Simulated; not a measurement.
# AuTmO6Ho2, PBE +U: a self-consistent calculation at fixed positions

Program: an electronic-structure code (development build), plane waves with its own PAW datasets. The cell is a slab in vacuum. It was generated, and needn't be a real material.

## Input

Lengths are in Å, energies in eV and positions fractional. Keys for the starting density, mixing and convergence are left out.

```yaml
crystal:
  lattice:
    - [5.622084, 0.0, 0.0]
    - [2.725744, 4.913986, 0.0]
    - [0.0, 0.0, 14.314994]
  atoms:
    - { symbol: Au, position: [0.041888, 0.046666, 0.041257] }
    - { symbol: Tm, position: [0.698195, 0.723618, 0.20223], spin: -2.0 }
    - { symbol: O, position: [0.362363, 0.887784, 0.123459] }
    - { symbol: O, position: [0.531177, 0.559644, 0.283738] }
    - { symbol: O, position: [0.030467, 0.561777, 0.285042] }
    - { symbol: O, position: [0.872561, 0.874082, 0.120323] }
    - { symbol: O, position: [0.87494, 0.382722, 0.12274] }
    - { symbol: O, position: [0.524962, 0.060549, 0.279888] }
    - { symbol: Ho, position: [0.367458, 0.382492, 0.121899], spin: 4.0 }
    - { symbol: Ho, position: [0.029774, 0.055404, 0.283923], spin: 4.0 }
kpoints:
  mp_grid: { grid: [4, 4, 1], shift: [0.0, 0.0, 0.0] }
magnetization:
  spin_polarized: true
scf:
  occupations: { method: fermi_dirac, width: 0.0188 }
hamiltonian:
  pseudopotentials: { kind: paw }
  xc: pbe
  hubbard:
    projectors: all-electron-ortho-atomic
    sites: [{ species: Tm, l: f, u: 3.76, j: 0.43 }]
basis:
  ecutwfc: 420
```

## Result

- Free energy: -52100.6283 eV per cell, -5210.0628 eV per atom (its zero depends on the PAW datasets)
- Energy extrapolated to zero smearing: -52100.6200 eV per cell
- Valence electrons: 120
- k-points at the start of the run: 10
- Spin: collinear
- Total spin moment of the cell: about 6.9 μB

Electrons near each atom are the smooth valence density's integral over a sphere (radii in Å: Au 1.40, Tm 1.40, O 0.95, Ho 1.40). The spheres may overlap, only waves up to 11 Å⁻¹ are summed, and the values aren't ionic charges. The spin moments are the program's own, from other spheres that don't overlap.

| Atom | Electrons | Spin moment, μB |
|---|---|---|
| Au 1 | 18.10 | 0.17 |
| Tm 2 | 22.12 | -1.80 |
| O 3 | 5.70 | 0.14 |
| O 4 | 5.53 | 0.19 |
| O 5 | 5.53 | 0.25 |
| O 6 | 5.68 | 0.10 |
| O 7 | 5.66 | 0.17 |
| O 8 | 5.55 | 0.26 |
| Ho 9 | 18.57 | 3.56 |
| Ho 10 | 18.51 | 3.60 |

Eigenvalues of the Hubbard occupation matrices (spin up; spin down):

- Tm 2 4f: 0.10 0.12 0.87 1.00 1.00 1.00 1.00; 0.96 0.97 0.98 1.00 1.00 1.00 1.00

Long-wave Fourier components of the smooth valence density, as its integral over the cell times exp(-iG·r), in electrons:

| h k l | d, Å | Re | Im |
|---|---|---|---|
| 0 0 1 | 14.315 | 44.1 | -90.2 |
| 0 0 2 | 7.157 | -34.3 | -41.8 |
| 1 0 0 | 4.916 | 12.6 | 3.10 |
| 0 1 0 | 4.914 | 13.8 | 3.24 |
| 1 1 0 | 4.843 | 5.44 | -11.5 |
| 0 0 3 | 4.772 | -6.57 | 3.37 |
| 1 0 1 | 4.650 | 12.8 | -7.79 |
| 1 0 -1 | 4.650 | -2.91 | -0.66 |
| 0 1 1 | 4.648 | 13.1 | -8.52 |
| 0 1 -1 | 4.648 | -2.77 | 1.78 |
| 1 1 1 | 4.588 | -3.10 | 2.49 |
| 1 1 -1 | 4.588 | 13.5 | -4.71 |
| 1 0 2 | 4.053 | 7.77 | -7.88 |
| 1 0 -2 | 4.053 | 6.78 | -23.3 |

A later search on this cell and these settings reached a lower state, so the state above isn't the ground state. An open f shell has many self-consistent states, and a run often ends in a higher one.
